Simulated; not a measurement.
# W2O4, r2SCAN +U: a self-consistent calculation at fixed positions

Program: an electronic-structure code (development build), plane waves with its own PAW datasets. The cell is a known structure type with other elements put in, at an estimated volume. It was generated, and needn't be a real material.

## Input

Lengths are in Å, energies in eV and positions fractional. Keys for the starting density, mixing and convergence are left out.

```yaml
crystal:
  lattice:
    - [4.61108101, 0.0, 0.0]
    - [0.0, 4.61108101, 0.0]
    - [0.0, 0.0, 3.03110184]
  atoms:
    - { symbol: W, position: [0.0, 0.0, 0.0], spin: 2.0 }
    - { symbol: W, position: [0.5, 0.5, 0.5], spin: 2.0 }
    - { symbol: O, position: [0.304, 0.304, 0.0] }
    - { symbol: O, position: [0.696, 0.696, 0.0] }
    - { symbol: O, position: [0.804, 0.196, 0.5] }
    - { symbol: O, position: [0.196, 0.804, 0.5] }
kpoints:
  mp_grid: { grid: [4, 4, 6], shift: [0.0, 0.0, 0.5] }
magnetization:
  spin_polarized: true
scf:
  occupations: { method: fermi_dirac, width: 0.049 }
hamiltonian:
  pseudopotentials: { kind: paw }
  xc: r2scan
  hubbard:
    projectors: all-electron-ortho-atomic
    sites: [{ species: W, l: d, u_eff: 1.19 }]
basis:
  ecutwfc: 500
```

## Result

- Free energy: -23067.0700 eV per cell, -3844.5117 eV per atom (its zero depends on the PAW datasets)
- Energy extrapolated to zero smearing: -23067.0648 eV per cell
- Valence electrons: 52
- k-points at the start of the run: 18
- Spin: collinear
- Total spin moment of the cell: about 4.0 μB

Electrons near each atom are the smooth valence density's integral over a sphere (radii in Å: W 1.40, O 0.95). The spheres may overlap, only waves up to 11 Å⁻¹ are summed, and the values aren't ionic charges. The spin moments are the program's own, from other spheres that don't overlap.

| Atom | Electrons | Spin moment, μB |
|---|---|---|
| W 1 | 13.20 | 0.98 |
| W 2 | 13.20 | 0.98 |
| O 3 | 5.93 | 0.03 |
| O 4 | 5.93 | 0.03 |
| O 5 | 5.93 | 0.03 |
| O 6 | 5.93 | 0.03 |

Long-wave Fourier components of the smooth valence density, as its integral over the cell times exp(-iG·r), in electrons:

| h k l | d, Å | Re | Im |
|---|---|---|---|
| 1 1 0 | 3.260 | 17.9 | 0.00 |
| 1 -1 0 | 3.260 | 17.9 | 0.00 |
| 0 1 1 | 2.533 | 6.52 | 0.00 |
| 0 1 -1 | 2.533 | 6.52 | 0.00 |
| 1 0 1 | 2.533 | 6.52 | 0.00 |
| 1 0 -1 | 2.533 | 6.52 | 0.00 |
| 0 2 0 | 2.305 | -0.91 | 0.00 |
| 2 0 0 | 2.305 | -0.91 | 0.00 |
| 1 1 1 | 2.220 | -12.4 | 0.00 |
| 1 1 -1 | 2.220 | -12.4 | 0.00 |
| 1 -1 1 | 2.220 | 12.4 | 0.00 |
| 1 -1 -1 | 2.220 | 12.4 | 0.00 |
| 1 2 0 | 2.062 | 7.65 | 0.00 |
| 1 -2 0 | 2.062 | -7.65 | 0.00 |

This state isn't known to be the ground state.
